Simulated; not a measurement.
# Ru5Ge2S7, PBEsol: a self-consistent calculation at fixed positions

Program: an electronic-structure code (development build), plane waves with its own PAW datasets. The cell is a known structure type with other elements put in, at an estimated volume. It was generated, and needn't be a real material.

## Input

Lengths are in Å, energies in eV and positions fractional. Keys for the starting density, mixing and convergence are left out.

```yaml
crystal:
  lattice:
    - [0.0, 5.312276, 0.0]
    - [5.924168, -2.656138, 0.0]
    - [1.186288, 0.0, -8.270105]
  atoms:
    - { symbol: Ru, position: [0.771, 0.0, 0.5] }
    - { symbol: Ru, position: [0.6118, 0.7076, 0.9267] }
    - { symbol: Ru, position: [0.9042, 0.2924, 0.0733] }
    - { symbol: Ru, position: [0.4818, 0.4276, 0.3575] }
    - { symbol: Ru, position: [0.0542, 0.5724, 0.6425] }
    - { symbol: Ge, position: [0.3501, 0.1482, 0.7751] }
    - { symbol: Ge, position: [0.2019, 0.8518, 0.2249] }
    - { symbol: S, position: [0.0, 0.0, 0.0] }
    - { symbol: S, position: [0.148, 0.292, 0.559] }
    - { symbol: S, position: [0.856, 0.708, 0.441] }
    - { symbol: S, position: [0.448, 0.844, 0.711] }
    - { symbol: S, position: [0.604, 0.156, 0.289] }
    - { symbol: S, position: [0.745, 0.444, 0.858] }
    - { symbol: S, position: [0.301, 0.556, 0.142] }
kpoints:
  mp_grid: { grid: [4, 3, 2], shift: [0.5, 0.5, 0.5] }
magnetization:
  spin_polarized: false
scf:
  occupations: { method: gaussian, width: 0.1966 }
  lower_state_search: "off"
hamiltonian:
  pseudopotentials: { kind: paw }
  xc: pbesol
basis:
  ecutwfc: 420
```

## Result

- Free energy: -43784.3845 eV per cell, -3127.4560 eV per atom (its zero depends on the PAW datasets)
- Energy extrapolated to zero smearing: -43784.2816 eV per cell
- Valence electrons: 150
- k-points at the start of the run: 12
- Spin: not polarised

Electrons near each atom are the smooth valence density's integral over a sphere (radii in Å: Ru 1.40, Ge 1.40, S 1.32). The spheres may overlap, only waves up to 11 Å⁻¹ are summed, and the values aren't ionic charges.

| Atom | Electrons |
|---|---|
| Ru 1 | 15.49 |
| Ru 2 | 15.46 |
| Ru 3 | 15.46 |
| Ru 4 | 15.50 |
| Ru 5 | 15.50 |
| Ge 6 | 12.96 |
| Ge 7 | 12.96 |
| S 8 | 5.52 |
| S 9 | 5.77 |
| S 10 | 5.76 |
| S 11 | 5.75 |
| S 12 | 5.75 |
| S 13 | 5.74 |
| S 14 | 5.74 |

Long-wave Fourier components of the smooth valence density, as its integral over the cell times exp(-iG·r), in electrons:

| h k l | d, Å | Re | Im |
|---|---|---|---|
| 0 0 1 | 8.270 | -3.20 | 0.00 |
| 0 1 0 | 5.864 | -4.95 | 0.00 |
| 0 1 1 | 5.140 | -5.46 | 0.00 |
| 1 0 0 | 4.839 | -1.01 | 3.47 |
| 1 -1 0 | 4.839 | -1.01 | 3.47 |
| 0 1 -1 | 4.492 | 0.71 | 0.00 |
| 1 0 1 | 4.287 | -0.91 | 1.68 |
| 1 -1 -1 | 4.287 | -0.91 | 1.68 |
| 0 0 2 | 4.135 | 1.35 | 0.00 |
| 1 0 -1 | 4.074 | -0.65 | 1.13 |
| 1 -1 1 | 4.074 | -0.66 | 1.13 |
| 0 1 2 | 3.631 | -1.70 | 0.00 |
| 1 0 2 | 3.239 | 1.56 | 0.52 |
| 1 -1 -2 | 3.239 | 1.56 | 0.52 |

This state isn't known to be the ground state.
